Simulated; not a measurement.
# Si4Nb4Ir4, a composed functional: a self-consistent calculation at fixed positions

Program: an electronic-structure code (development build), plane waves with its own PAW datasets. The cell is a slab in vacuum. It was generated, and needn't be a real material.

## Input

Lengths are in Å, energies in eV and positions fractional. Keys for the starting density, mixing and convergence are left out.

```yaml
crystal:
  lattice:
    - [8.100647, 0.0, 0.0]
    - [1.729519, 7.13408, 0.0]
    - [0.0, 0.0, 19.53277725]
  atoms:
    - { symbol: Si, position: [0.449235, 0.846543, 0.52300517] }
    - { symbol: Si, position: [0.967542, 0.902489, 0.51495913] }
    - { symbol: Si, position: [0.198786, 0.331895, 0.48504824] }
    - { symbol: Si, position: [0.707703, 0.349781, 0.48452896] }
    - { symbol: Nb, position: [0.696983, 0.978917, 0.4587712] }
    - { symbol: Nb, position: [0.260489, 0.604694, 0.50936664] }
    - { symbol: Nb, position: [0.907049, 0.628543, 0.49875707] }
    - { symbol: Nb, position: [0.498516, 0.211463, 0.55217001] }
    - { symbol: Ir, position: [0.575555, 0.558882, 0.56483403] }
    - { symbol: Ir, position: [0.931551, 0.222219, 0.44260033] }
    - { symbol: Ir, position: [0.206593, 0.065619, 0.53887332] }
    - { symbol: Ir, position: [0.59225, 0.650177, 0.43516597] }
kpoints:
  mp_grid: { grid: [3, 3, 1], shift: [0.5, 0.0, 0.0] }
magnetization:
  spin_polarized: false
scf:
  occupations: { method: gaussian, width: 0.0119 }
  lower_state_search: "off"
hamiltonian:
  pseudopotentials: { kind: paw }
  xc:
    exchange: { pbe: { weight: 1.0, kappa: 1.161, mu: 0.1404 } }
    correlation: lyp
efield:
  axis: 3
  dipole_correction: true
basis:
  ecutwfc: 420
```

## Result

- Free energy: -67684.9608 eV per cell, -5640.4134 eV per atom (its zero depends on the PAW datasets)
- Energy extrapolated to zero smearing: -67684.9588 eV per cell
- Valence electrons: 136
- k-points at the start of the run: 5
- Spin: not polarised

Electrons near each atom are the smooth valence density's integral over a sphere (radii in Å: Si 1.40, Nb 1.40, Ir 1.40). The spheres may overlap, only waves up to 11 Å⁻¹ are summed, and the values aren't ionic charges.

| Atom | Electrons |
|---|---|
| Si 1 | 4.12 |
| Si 2 | 3.81 |
| Si 3 | 3.99 |
| Si 4 | 4.70 |
| Nb 5 | 11.39 |
| Nb 6 | 11.41 |
| Nb 7 | 11.41 |
| Nb 8 | 11.27 |
| Ir 9 | 16.16 |
| Ir 10 | 16.11 |
| Ir 11 | 16.14 |
| Ir 12 | 16.01 |

Long-wave Fourier components of the smooth valence density, as its integral over the cell times exp(-iG·r), in electrons:

| h k l | d, Å | Re | Im |
|---|---|---|---|
| 0 0 1 | 19.533 | -128 | -0.19 |
| 0 0 2 | 9.766 | 106 | 0.14 |
| 1 0 0 | 7.873 | -14.6 | 12.5 |
| 1 0 1 | 7.302 | 22.6 | -18.0 |
| 1 0 -1 | 7.302 | 2.48 | -3.51 |
| 0 1 0 | 7.134 | -8.56 | 1.48 |
| 0 1 1 | 6.701 | 8.95 | -2.84 |
| 0 1 -1 | 6.701 | 6.26 | -0.40 |
| 0 0 3 | 6.511 | -76.3 | 0.32 |
| 1 0 2 | 6.129 | -25.5 | 19.0 |
| 1 0 -2 | 6.129 | 11.5 | -6.83 |
| 1 1 0 | 6.042 | 6.97 | -23.1 |
| 1 1 1 | 5.772 | -9.16 | 21.5 |
| 1 1 -1 | 5.772 | -2.54 | 19.3 |

This state isn't known to be the ground state.
